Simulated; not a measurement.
# InSiTe3, HSE06: a self-consistent calculation at fixed positions

Program: an electronic-structure code (development build), plane waves with its own PAW datasets. The cell is strained, with displaced atoms. It was generated, and needn't be a real material.

## Input

Lengths are in Å, energies in eV and positions fractional. Keys for the starting density, mixing and convergence are left out.

```yaml
crystal:
  lattice:
    - [3.525724, 6.250363, -0.081095]
    - [-3.624832, 6.307583, -0.084779]
    - [0.003715, -0.096569, 7.302069]
  atoms:
    - { symbol: In, position: [0.337581, 0.323932, 0.514035] }
    - { symbol: Si, position: [0.012145, 0.97944, 0.371533] }
    - { symbol: Te, position: [0.000261, 0.67722, 0.244672] }
    - { symbol: Te, position: [0.334656, 0.992156, 0.239522] }
    - { symbol: Te, position: [0.649341, 0.353607, 0.234538] }
kpoints:
  mp_grid: { grid: [2, 2, 2], shift: [0, 0, 0] }
magnetization:
  spin_polarized: false
scf:
  occupations: { method: fermi_dirac }
hamiltonian:
  pseudopotentials: { kind: paw }
  xc: hse06
basis:
  ecutwfc: 420
```

## Result

The hybrid ran on the mesh above. Its free energy and density were then corrected to a 3×3×3 mesh, by adding the change that a PBE run showed between the two meshes.

- Free energy: -27188.6176 eV per cell, -5437.7235 eV per atom (its zero depends on the PAW datasets)
- Valence electrons: 65
- k-points at the start of the run: 8
- Spin: not polarised

Electrons near each atom are the smooth valence density's integral over a sphere (radii in Å: In 1.40, Si 1.40, Te 1.40). The spheres may overlap, only waves up to 11 Å⁻¹ are summed, and the values aren't ionic charges.

| Atom | Electrons |
|---|---|
| In 1 | 11.25 |
| Si 2 | 3.07 |
| Te 3 | 14.07 |
| Te 4 | 13.99 |
| Te 5 | 13.92 |

Long-wave Fourier components of the smooth valence density, as the integral over the cell of the density times exp(-iG·r), in electrons:

| h k l | d, Å | Re | Im |
|---|---|---|---|
| 0 0 1 | 7.300 | -10.8 | -44.4 |
| 1 1 0 | 6.277 | -1.67 | 9.46 |
| 0 1 0 | 6.256 | -2.86 | -7.50 |
| 1 0 0 | 6.171 | -4.38 | -10.4 |
| 1 1 -1 | 4.823 | 5.22 | -5.65 |
| 0 1 -1 | 4.783 | 0.00 | 9.67 |
| 1 0 -1 | 4.742 | 3.16 | 9.86 |
| 0 1 1 | 4.718 | 5.91 | 6.68 |
| 1 1 1 | 4.698 | 3.75 | -12.2 |
| 1 0 1 | 4.684 | 2.97 | 7.94 |
| 0 0 2 | 3.650 | -23.9 | -4.00 |
| 1 2 0 | 3.637 | -7.71 | -25.9 |
| 2 1 0 | 3.587 | -6.41 | 27.6 |
| 1 -1 0 | 3.575 | -3.59 | -30.0 |

This state isn't known to be the ground state.
